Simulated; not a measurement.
# TbCo2Ge2, PBE +U: a self-consistent calculation at fixed positions

Program: an electronic-structure code (development build), plane waves with its own PAW datasets. The cell is a crystal's, with a point defect. It was generated, and needn't be a real material.

## Input

Lengths are in Å, energies in eV and positions fractional. Keys for the starting density, mixing and convergence are left out.

```yaml
crystal:
  lattice:
    - [-0.042874, 3.935725, -0.111138]
    - [4.060605, -0.042874, 0.159072]
    - [1.806877, 2.087548, -5.126729]
  atoms:
    - { symbol: Tb, position: [0.013876, 0.992583, 0.004993], spin: 6.0 }
    - { symbol: Co, position: [0.455303, 0.366644, 0.237925], spin: -3.0 }
    - { symbol: Ge, position: [0.576513, 0.665575, 0.812601] }
    - { symbol: Ge, position: [0.76658, 0.258969, 0.476689] }
    - { symbol: Co, position: [0.236678, 0.745499, 0.498951], spin: -3.0 }
kpoints:
  mp_grid: { grid: [5, 5, 4], shift: [0.0, 0.5, 0.5] }
magnetization:
  spin_polarized: true
scf:
  occupations: { method: fermi_dirac }
hamiltonian:
  pseudopotentials: { kind: paw }
  xc: pbe
  hubbard:
    sites:
      - { species: Co, l: d, u_eff: 3.72 }
      - { species: Tb, l: f, u_eff: 6.06 }
    projectors: all-electron-ortho-atomic
basis:
  ecutwfc: 420
```

## Result

- Free energy: -28782.0865 eV per cell, -5756.4173 eV per atom (its zero depends on the PAW datasets)
- Energy extrapolated to zero smearing: -28782.0423 eV per cell
- Valence electrons: 81
- k-points at the start of the run: 50
- Spin: collinear
- Total spin moment of the cell: about 3.2 μB

Electrons near each atom are the smooth valence density's integral over a sphere (radii in Å: Tb 1.40, Co 1.39, Ge 1.40). The spheres may overlap, only waves up to 11 Å⁻¹ are summed, and the values aren't ionic charges. The spin moments are the program's own, from other spheres that don't overlap.

| Atom | Electrons | Spin moment, μB |
|---|---|---|
| Tb 1 | 16.81 | 6.05 |
| Co 2 | 17.12 | -1.18 |
| Ge 3 | 13.31 | -0.01 |
| Ge 4 | 13.24 | 0.02 |
| Co 5 | 16.52 | -1.87 |

Long-wave Fourier components of the smooth valence density, as its integral over the cell times exp(-iG·r), in electrons:

| h k l | d, Å | Re | Im |
|---|---|---|---|
| 0 0 1 | 5.133 | -5.78 | -6.43 |
| 0 1 0 | 3.872 | -2.43 | 2.72 |
| 1 0 1 | 3.739 | -0.70 | 7.58 |
| 0 1 1 | 3.672 | -8.95 | 4.15 |
| 1 0 0 | 3.606 | -7.47 | -3.09 |
| 1 -1 0 | 2.847 | 7.63 | -3.23 |
| 1 1 1 | 2.796 | 9.52 | -9.73 |
| 0 1 -1 | 2.720 | 26.5 | -3.52 |
| 1 0 2 | 2.653 | 23.1 | -8.11 |
| 1 -1 1 | 2.595 | 23.5 | -1.63 |
| 0 0 2 | 2.567 | 12.3 | 6.55 |
| 0 1 2 | 2.520 | 15.4 | 3.94 |
| 1 0 -1 | 2.514 | 9.76 | -0.22 |
| 1 1 0 | 2.470 | 34.6 | 1.12 |

A later search on this cell and these settings reached a state 1.3 meV per atom lower, so the state above isn't the ground state. An open f shell has many self-consistent states, and a run often ends in a higher one.
